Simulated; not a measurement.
# Si2Ag2Rh2, r2SCAN: a self-consistent calculation at fixed positions

Program: an electronic-structure code (development build), plane waves with its own PAW datasets. The cell is a known structure type with other elements put in, at an estimated volume. It was generated, and needn't be a real material.

## Input

Lengths are in Å, energies in eV and positions fractional. Keys for the starting density, mixing and convergence are left out.

```yaml
crystal:
  lattice:
    - [1.98515, 3.438376, 0.0]
    - [-1.98515, 3.438376, 0.0]
    - [0.0, 0.0, 6.767775]
  atoms:
    - { symbol: Si, position: [0.3333, 0.3334, 0.75] }
    - { symbol: Si, position: [0.6666, 0.6667, 0.25] }
    - { symbol: Ag, position: [0.3333, 0.3334, 0.25] }
    - { symbol: Ag, position: [0.6666, 0.6667, 0.75] }
    - { symbol: Rh, position: [0.0, 0.0, 0.0] }
    - { symbol: Rh, position: [0.0, 0.0, 0.5] }
kpoints:
  mp_grid: { grid: [5, 5, 3], shift: [0.0, 0.0, 0.0] }
magnetization:
  spin_polarized: false
scf:
  occupations: { method: fermi_dirac }
  lower_state_search: "off"
hamiltonian:
  pseudopotentials: { kind: paw }
  xc: r2scan
basis:
  ecutwfc: 500
```

## Result

- Free energy: -29314.9562 eV per cell, -4885.8260 eV per atom (its zero depends on the PAW datasets)
- Energy extrapolated to zero smearing: -29314.9187 eV per cell
- Valence electrons: 80
- k-points at the start of the run: 18
- Spin: not polarised

Electrons near each atom are the smooth valence density's integral over a sphere (radii in Å: Si 1.40, Ag 1.40, Rh 1.40). The spheres may overlap, only waves up to 11 Å⁻¹ are summed, and the values aren't ionic charges.

| Atom | Electrons |
|---|---|
| Si 1 | 3.69 |
| Si 2 | 3.69 |
| Ag 3 | 18.59 |
| Ag 4 | 18.59 |
| Rh 5 | 16.13 |
| Rh 6 | 16.13 |

Long-wave Fourier components of the smooth valence density, as its integral over the cell times exp(-iG·r), in electrons:

| h k l | d, Å | Re | Im |
|---|---|---|---|
| 0 1 0 | 3.438 | 8.57 | 0.00 |
| 1 0 0 | 3.438 | 8.57 | 0.00 |
| 1 1 0 | 3.438 | 8.58 | 0.00 |
| 0 0 2 | 3.384 | -6.43 | 0.00 |
| 0 1 1 | 3.065 | -20.3 | 0.01 |
| 0 1 -1 | 3.065 | 20.3 | -0.01 |
| 1 0 1 | 3.065 | -20.3 | -0.01 |
| 1 0 -1 | 3.065 | 20.3 | 0.01 |
| 1 1 1 | 3.065 | 20.3 | 0.00 |
| 1 1 -1 | 3.065 | -20.3 | 0.00 |
| 0 1 2 | 2.412 | 28.0 | 0.00 |
| 0 1 -2 | 2.412 | 28.0 | 0.00 |
| 1 0 2 | 2.412 | 28.0 | 0.00 |
| 1 0 -2 | 2.412 | 28.0 | 0.00 |

This state isn't known to be the ground state.
